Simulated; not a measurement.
# Sc2Ge2Au2, a composed functional: a self-consistent calculation at fixed positions

Program: an electronic-structure code (development build), plane waves with its own PAW datasets. The cell is strained, with displaced atoms. It was generated, and needn't be a real material.

## Input

Lengths are in Å, energies in eV and positions fractional. Keys for the starting density, mixing and convergence are left out.

```yaml
crystal:
  lattice:
    - [2.245885, 3.820386, 0.004387]
    - [-2.134838, 3.756273, 0.011741]
    - [-0.011687, 0.014796, 7.027376]
  atoms:
    - { symbol: Sc, position: [0.99325, 0.010241, 0.982435] }
    - { symbol: Sc, position: [0.974944, 0.030105, 0.516001] }
    - { symbol: Ge, position: [0.278127, 0.351205, 0.302738] }
    - { symbol: Ge, position: [0.70435, 0.69, 0.78988] }
    - { symbol: Au, position: [0.384883, 0.270995, 0.6998] }
    - { symbol: Au, position: [0.616514, 0.656199, 0.188501] }
kpoints:
  mp_grid: { grid: [5, 5, 3], shift: [0.5, 0.5, 0.5] }
magnetization:
  spin_polarized: false
scf:
  occupations: { method: fermi_dirac }
  lower_state_search: "off"
hamiltonian:
  pseudopotentials: { kind: paw }
  xc: { exchange: { rpw86: 0.15, b88: 0.85 }, correlation: pbe }
basis:
  ecutwfc: 420
```

## Result

- Free energy: -39298.9399 eV per cell, -6549.8233 eV per atom (its zero depends on the PAW datasets)
- Energy extrapolated to zero smearing: -39298.9130 eV per cell
- Valence electrons: 88
- k-points at the start of the run: 38
- Spin: not polarised

Electrons near each atom are the smooth valence density's integral over a sphere (radii in Å: Sc 1.40, Ge 1.40, Au 1.40). The spheres may overlap, only waves up to 11 Å⁻¹ are summed, and the values aren't ionic charges.

| Atom | Electrons |
|---|---|
| Sc 1 | 9.51 |
| Sc 2 | 9.54 |
| Ge 3 | 13.02 |
| Ge 4 | 13.30 |
| Au 5 | 18.13 |
| Au 6 | 17.98 |

Long-wave Fourier components of the smooth valence density, as the integral over the cell of the density times exp(-iG·r), in electrons:

| h k l | d, Å | Re | Im |
|---|---|---|---|
| 0 0 1 | 7.027 | 0.15 | 2.73 |
| 1 0 0 | 3.840 | -10.9 | 1.36 |
| 1 1 0 | 3.787 | -10.8 | -1.46 |
| 0 1 0 | 3.744 | -5.20 | -2.74 |
| 0 0 2 | 3.514 | -23.7 | -5.37 |
| 1 0 -1 | 3.371 | 2.64 | 10.8 |
| 1 0 1 | 3.369 | -4.01 | 10.9 |
| 1 1 1 | 3.340 | -6.78 | -16.8 |
| 1 1 -1 | 3.328 | 10.4 | -7.17 |
| 0 1 1 | 3.311 | 3.91 | 22.3 |
| 0 1 -1 | 3.297 | -5.94 | 5.27 |
| 1 0 -2 | 2.593 | 23.4 | -6.65 |
| 1 0 2 | 2.591 | 27.7 | 8.70 |
| 1 1 2 | 2.581 | 23.7 | -2.92 |

This state isn't known to be the ground state.
